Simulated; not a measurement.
# AlH, a composed functional: a self-consistent calculation at fixed positions

Program: an electronic-structure code (development build), plane waves with its own PAW datasets. The system is an isolated atom, molecule or cluster in a periodic box.

## Input

Lengths are in Å, energies in eV and positions fractional. Keys for the starting density, mixing and convergence are left out.

```yaml
crystal:
  lattice:
    - [9.369359, 0.0, 0.0]
    - [0.0, 9.369359, 0.0]
    - [0.0, 0.0, 9.369359]
  atoms:
    - { symbol: Al, position: [0.5, 0.5, 0.420786964], spin: 1.0 }
    - { symbol: H, position: [0.5, 0.5, 0.579213036], spin: 1.0 }
kpoints:
  mp_grid: { grid: [1, 1, 1], shift: [0.0, 0.0, 0.0] }
magnetization:
  spin_polarized: true
scf:
  occupations: { method: fermi_dirac }
hamiltonian:
  pseudopotentials: { kind: paw }
  xc: { exchange: pbe, correlation: lda }
basis:
  ecutwfc: 420
```

## Result

- Free energy: -565.2950 eV per cell, -282.6475 eV per atom (its zero depends on the PAW datasets)
- Energy extrapolated to zero smearing: -565.2950 eV per cell
- Valence electrons: 4
- k-points at the start of the run: 1
- Spin: collinear, with every site's spin moment under 0.01 μB

Electrons near each atom are the smooth valence density's integral over a sphere (radii in Å: Al 1.40, H 0.66). The spheres may overlap, only waves up to 11 Å⁻¹ are summed, and the values aren't ionic charges.

| Atom | Electrons |
|---|---|
| Al 1 | 1.92 |
| H 2 | 0.77 |

Long-wave Fourier components of the smooth valence density, as its integral over the cell times exp(-iG·r), in electrons:

| h k l | d, Å | Re | Im |
|---|---|---|---|
| 0 0 1 | 9.369 | -2.85 | -0.71 |
| 0 1 0 | 9.369 | -3.54 | 0.00 |
| 1 0 0 | 9.369 | -3.54 | 0.00 |
| 0 1 1 | 6.625 | 2.56 | 0.53 |
| 0 1 -1 | 6.625 | 2.56 | -0.53 |
| 1 0 1 | 6.625 | 2.56 | 0.53 |
| 1 0 -1 | 6.625 | 2.56 | -0.53 |
| 1 1 0 | 6.625 | 3.15 | 0.00 |
| 1 -1 0 | 6.625 | 3.15 | 0.00 |
| 1 1 1 | 5.409 | -2.30 | -0.39 |
| 1 1 -1 | 5.409 | -2.30 | 0.39 |
| 1 -1 1 | 5.409 | -2.30 | -0.39 |
| 1 -1 -1 | 5.409 | -2.30 | 0.39 |
| 0 0 2 | 4.685 | 0.87 | 0.25 |

This state isn't known to be the ground state.
